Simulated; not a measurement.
# Cd4Mg4, r2SCAN: a self-consistent calculation at fixed positions

Program: an electronic-structure code (development build), plane waves with its own PAW datasets. The cell is a known structure type with other elements put in, at an estimated volume, with no exact symmetry. It was generated, and needn't be a real material.

## Input

Lengths are in Å, energies in eV and positions fractional. Keys for the starting density, mixing and convergence are left out.

```yaml
crystal:
  lattice:
    - [5.0474594, 3.26318194, 0.00793267]
    - [-5.04720284, 3.2627857, -0.00339872]
    - [0.00597327, 0.0037068, 5.33341778]
  atoms:
    - { symbol: Cd, position: [0.6262, 0.367244, 0.199607] }
    - { symbol: Cd, position: [0.122949, 0.866496, 0.186525] }
    - { symbol: Cd, position: [0.870888, 0.110947, 0.830539] }
    - { symbol: Cd, position: [0.372193, 0.623829, 0.835965] }
    - { symbol: Mg, position: [0.341266, 0.109387, 0.681235] }
    - { symbol: Mg, position: [0.860258, 0.638922, 0.695952] }
    - { symbol: Mg, position: [0.116029, 0.376414, 0.32156] }
    - { symbol: Mg, position: [0.614848, 0.86271, 0.302601] }
kpoints:
  mp_grid: { grid: [4, 4, 4], shift: [0.0, 0.5, 0.5] }
magnetization:
  spin_polarized: false
scf:
  occupations: { method: fermi_dirac }
  lower_state_search: "off"
hamiltonian:
  pseudopotentials: { kind: paw }
  xc: r2scan
basis:
  ecutwfc: 500
```

## Result

- Free energy: -40778.9907 eV per cell, -5097.3738 eV per atom (its zero depends on the PAW datasets)
- Energy extrapolated to zero smearing: -40778.9539 eV per cell
- Valence electrons: 120
- k-points at the start of the run: 32
- Spin: not polarised

Electrons near each atom are the smooth valence density's integral over a sphere (radii in Å: Cd 1.40, Mg 1.40). The spheres may overlap, only waves up to 11 Å⁻¹ are summed, and the values aren't ionic charges.

| Atom | Electrons |
|---|---|
| Cd 1 | 18.76 |
| Cd 2 | 18.79 |
| Cd 3 | 18.77 |
| Cd 4 | 18.77 |
| Mg 5 | 8.82 |
| Mg 6 | 8.83 |
| Mg 7 | 8.82 |
| Mg 8 | 8.84 |

Long-wave Fourier components of the smooth valence density, as the integral over the cell of the density times exp(-iG·r), in electrons:

| h k l | d, Å | Re | Im |
|---|---|---|---|
| 1 0 0 | 5.481 | 0.94 | -0.31 |
| 0 1 0 | 5.480 | 1.48 | 2.77 |
| 0 0 1 | 5.333 | 16.5 | -2.39 |
| 1 -1 0 | 5.047 | 1.30 | 0.18 |
| 1 0 1 | 3.827 | 0.79 | 1.67 |
| 0 1 -1 | 3.822 | 2.15 | -0.03 |
| 0 1 1 | 3.822 | -0.60 | 4.45 |
| 1 0 -1 | 3.818 | -0.71 | -1.09 |
| 1 -1 1 | 3.670 | -27.2 | 8.98 |
| 1 -1 -1 | 3.662 | 25.6 | -0.10 |
| 1 1 0 | 3.263 | 27.9 | -0.15 |
| 2 -1 0 | 2.991 | 0.38 | 0.23 |
| 1 -2 0 | 2.991 | 1.41 | -1.02 |
| 1 1 1 | 2.785 | 32.2 | 1.07 |

This state isn't known to be the ground state.
